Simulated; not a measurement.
# F10Hf2VNa, PBE: a self-consistent calculation at fixed positions

Program: an electronic-structure code (development build), plane waves with its own PAW datasets. The cell is a crystal's, with a point defect. It was generated, and needn't be a real material.

## Input

Lengths are in Å, energies in eV and positions fractional. Keys for the starting density, mixing and convergence are left out.

```yaml
crystal:
  lattice:
    - [4.596758, 3.309413, -0.036305]
    - [4.565408, -3.267182, 0.028814]
    - [3.430453, 0.082717, -7.095396]
  atoms:
    - { symbol: F, position: [0.261759, 0.243574, 0.903692] }
    - { symbol: F, position: [0.751325, 0.732056, 0.127297] }
    - { symbol: Hf, position: [0.492613, 0.501601, 0.766677] }
    - { symbol: Hf, position: [0.475223, 0.515039, 0.24613] }
    - { symbol: V, position: [0.046266, 0.032161, 0.482661] }
    - { symbol: F, position: [0.466653, 0.516053, 0.499636] }
    - { symbol: F, position: [0.262705, 0.791423, 0.692089] }
    - { symbol: F, position: [0.207996, 0.789883, 0.275364] }
    - { symbol: F, position: [0.759828, 0.20173, 0.307962] }
    - { symbol: F, position: [0.792025, 0.251408, 0.704705] }
    - { symbol: F, position: [0.674342, 0.322352, 0.975688] }
    - { symbol: Na, position: [0.007413, 0.963581, 0.004867] }
    - { symbol: F, position: [0.217439, 0.265629, 0.37831] }
    - { symbol: F, position: [0.737509, 0.725728, 0.652684] }
kpoints:
  mp_grid: { grid: [4, 4, 3], shift: [0.0, 0.0, 0.0] }
magnetization:
  spin_polarized: false
scf:
  occupations: { method: fermi_dirac }
  lower_state_search: "off"
hamiltonian:
  pseudopotentials: { kind: paw }
  xc: pbe
total_charge: -2
basis:
  ecutwfc: 420
```

## Result

- Free energy: -43918.8334 eV per cell, -3137.0595 eV per atom (its zero depends on the PAW datasets)
- Energy extrapolated to zero smearing: -43918.6605 eV per cell
- Valence electrons: 146
- k-points at the start of the run: 26
- Spin: not polarised

Electrons near each atom are the smooth valence density's integral over a sphere (radii in Å: F 0.96, Hf 1.40, V 1.40, Na 1.40). The spheres may overlap, only waves up to 11 Å⁻¹ are summed, and the values aren't ionic charges.

| Atom | Electrons |
|---|---|
| F 1 | 6.76 |
| F 2 | 6.76 |
| Hf 3 | 25.27 |
| Hf 4 | 24.87 |
| V 5 | 12.89 |
| F 6 | 6.83 |
| F 7 | 6.90 |
| F 8 | 6.89 |
| F 9 | 6.77 |
| F 10 | 6.86 |
| F 11 | 6.78 |
| Na 12 | 8.53 |
| F 13 | 6.89 |
| F 14 | 6.78 |

Long-wave Fourier components of the smooth valence density, as its integral over the cell times exp(-iG·r), in electrons:

| h k l | d, Å | Re | Im |
|---|---|---|---|
| 0 0 1 | 7.092 | -6.36 | -0.96 |
| 1 0 0 | 5.141 | -31.3 | -3.40 |
| 0 1 0 | 5.141 | -32.0 | -3.32 |
| 1 0 1 | 4.881 | -8.69 | 4.08 |
| 0 1 1 | 4.787 | -1.09 | -4.59 |
| 1 1 1 | 4.522 | -2.11 | 6.85 |
| 1 1 0 | 4.123 | 68.8 | -5.32 |
| 0 1 -1 | 3.732 | -4.17 | 1.73 |
| 1 0 -1 | 3.689 | 1.60 | 11.9 |
| 1 1 2 | 3.564 | -33.6 | 3.15 |
| 0 0 2 | 3.546 | -28.9 | 5.05 |
| 1 0 2 | 3.412 | 59.8 | -0.56 |
| 0 1 2 | 3.348 | 67.2 | -11.6 |
| 1 -1 0 | 3.288 | 54.6 | -0.07 |

This state isn't known to be the ground state.
